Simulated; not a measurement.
# S6In2Zn3, a composed functional: a self-consistent calculation at fixed positions

Program: an electronic-structure code (development build), plane waves with its own PAW datasets. The cell matches entry 1539767 of the Crystallography Open Database, at 1.008 times its volume per atom.

## Input

Lengths are in Å, energies in eV and positions fractional. Keys for the starting density, mixing and convergence are left out.

```yaml
crystal:
  lattice:
    - [3.87969667, 0.0, 0.0]
    - [-1.93984834, 3.35991757, 0.0]
    - [0.0, 0.0, 18.94735583]
  atoms:
    - { symbol: S, position: [0.0, 0.0, 0.3426] }
    - { symbol: In, position: [0.3333, 0.6667, 0.051] }
    - { symbol: In, position: [0.6667, 0.3333, 0.4168] }
    - { symbol: S, position: [0.3333, 0.6667, 0.1822] }
    - { symbol: Zn, position: [0.0, 0.0, 0.7964] }
    - { symbol: S, position: [0.0, 0.0, 0.0] }
    - { symbol: Zn, position: [0.3333, 0.6667, 0.6195] }
    - { symbol: S, position: [0.0, 0.0, 0.666] }
    - { symbol: S, position: [0.3333, 0.6667, 0.8362] }
    - { symbol: S, position: [0.3333, 0.6667, 0.4942] }
    - { symbol: Zn, position: [0.0, 0.0, 0.2195] }
kpoints:
  mp_grid: { grid: [5, 5, 1], shift: [0.0, 0.0, 0.5] }
magnetization:
  spin_polarized: false
scf:
  occupations: { method: fermi_dirac }
  lower_state_search: "off"
hamiltonian:
  pseudopotentials: { kind: paw }
  xc: { exchange: slater, correlation: lda }
basis:
  ecutwfc: 420
```

## Result

- Free energy: -25876.7777 eV per cell, -2352.4343 eV per atom (its zero depends on the PAW datasets)
- Energy extrapolated to zero smearing: -25876.7591 eV per cell
- Valence electrons: 98
- k-points at the start of the run: 9
- Spin: not polarised

Electrons near each atom are the smooth valence density's integral over a sphere (radii in Å: S 1.32, In 1.40, Zn 1.40). The spheres may overlap, only waves up to 11 Å⁻¹ are summed, and the values aren't ionic charges.

| Atom | Electrons |
|---|---|
| S 1 | 5.32 |
| In 2 | 11.65 |
| In 3 | 11.40 |
| S 4 | 5.40 |
| Zn 5 | 11.33 |
| S 6 | 5.33 |
| Zn 7 | 11.30 |
| S 8 | 5.31 |
| S 9 | 5.27 |
| S 10 | 5.26 |
| Zn 11 | 11.46 |

Long-wave Fourier components of the smooth valence density, as its integral over the cell times exp(-iG·r), in electrons:

| h k l | d, Å | Re | Im |
|---|---|---|---|
| 0 0 1 | 18.947 | -2.71 | -2.86 |
| 0 0 2 | 9.474 | -3.79 | -4.64 |
| 0 0 3 | 6.316 | -0.94 | -9.31 |
| 0 0 4 | 4.737 | -0.65 | -2.75 |
| 0 0 5 | 3.789 | 33.9 | -24.9 |
| 0 1 0 | 3.360 | 9.81 | 15.9 |
| 1 0 0 | 3.360 | 9.81 | -15.9 |
| 1 -1 0 | 3.360 | 9.79 | 15.9 |
| 0 1 1 | 3.308 | 0.77 | 7.31 |
| 0 1 -1 | 3.308 | 13.3 | 6.79 |
| 1 0 1 | 3.308 | 13.3 | -6.79 |
| 1 0 -1 | 3.308 | 0.77 | -7.31 |
| 1 -1 1 | 3.308 | 0.77 | 7.31 |
| 1 -1 -1 | 3.308 | 13.3 | 6.79 |

This state isn't known to be the ground state.
